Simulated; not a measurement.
# Mn2O6Sr2, LDA +U: a self-consistent calculation at fixed positions

Program: an electronic-structure code (development build), plane waves with its own PAW datasets. The cell is a known structure type with other elements put in, at an estimated volume. It was generated, and needn't be a real material.

## Input

Lengths are in Å, energies in eV and positions fractional. Keys for the starting density, mixing and convergence are left out.

```yaml
crystal:
  lattice:
    - [0.0, 3.77302499, 3.77302499]
    - [3.77302499, 0.0, 3.77302499]
    - [3.77302499, 3.77302499, 0.0]
  atoms:
    - { symbol: Mn, position: [0.0, 0.0, 0.0], spin: 3.0 }
    - { symbol: Mn, position: [0.5, 0.5, 0.5], spin: 3.0 }
    - { symbol: O, position: [0.75, 0.25, 0.25] }
    - { symbol: O, position: [0.25, 0.75, 0.75] }
    - { symbol: O, position: [0.25, 0.75, 0.25] }
    - { symbol: O, position: [0.75, 0.25, 0.75] }
    - { symbol: O, position: [0.25, 0.25, 0.75] }
    - { symbol: O, position: [0.75, 0.75, 0.25] }
    - { symbol: Sr, position: [0.25, 0.25, 0.25] }
    - { symbol: Sr, position: [0.75, 0.75, 0.75] }
kpoints:
  mp_grid: { grid: [4, 4, 4], shift: [0.0, 0.0, 0.0] }
magnetization:
  spin_polarized: true
scf:
  occupations: { method: fermi_dirac, width: 0.0439 }
  lower_state_search: full
hamiltonian:
  pseudopotentials: { kind: paw }
  xc: lda
  hubbard:
    projectors: all-electron-ortho-atomic
    sites: [{ species: Mn, l: d, u_eff: 5.57 }]
basis:
  ecutwfc: 420
```

## Result

- Free energy: -17903.4430 eV per cell, -1790.3443 eV per atom (its zero depends on the PAW datasets)
- Energy extrapolated to zero smearing: -17903.4426 eV per cell
- Valence electrons: 86
- k-points at the start of the run: 36 (the crystal's symmetry wasn't imposed)
- Spin: collinear
- Total spin moment of the cell: about 0.0 μB

Electrons near each atom are the smooth valence density's integral over a sphere (radii in Å: Mn 1.40, O 0.95, Sr 1.40). The spheres may overlap, only waves up to 11 Å⁻¹ are summed, and the values aren't ionic charges. The spin moments are the program's own, from other spheres that don't overlap.

| Atom | Electrons | Spin moment, μB |
|---|---|---|
| Mn 1 | 15.94 | -2.65 |
| Mn 2 | 15.94 | 2.65 |
| O 3 | 5.72 | 0.00 |
| O 4 | 5.72 | 0.00 |
| O 5 | 5.72 | 0.00 |
| O 6 | 5.72 | 0.00 |
| O 7 | 5.72 | 0.00 |
| O 8 | 5.72 | 0.00 |
| Sr 9 | 8.15 | 0.00 |
| Sr 10 | 8.15 | 0.00 |

Long-wave Fourier components of the smooth valence density, as its integral over the cell times exp(-iG·r), in electrons:

| h k l | d, Å | Re | Im |
|---|---|---|---|
| 0 1 1 | 3.773 | 21.0 | 0.00 |
| 1 0 1 | 3.773 | 21.0 | 0.00 |
| 1 1 0 | 3.773 | 21.0 | 0.00 |
| 0 1 -1 | 2.668 | 18.5 | 0.00 |
| 1 0 -1 | 2.668 | 18.5 | 0.00 |
| 1 2 1 | 2.668 | 18.5 | 0.00 |
| 1 -1 0 | 2.668 | 18.5 | 0.00 |
| 2 1 1 | 2.668 | 18.5 | 0.00 |
| 1 1 2 | 2.668 | 18.5 | 0.00 |
| 0 2 0 | 2.178 | -9.77 | 0.00 |
| 2 0 0 | 2.178 | -9.77 | 0.00 |
| 2 2 2 | 2.178 | -9.77 | 0.00 |
| 0 0 2 | 2.178 | -9.77 | 0.00 |
| 0 2 2 | 1.887 | 34.4 | 0.00 |

This state isn't known to be the ground state.
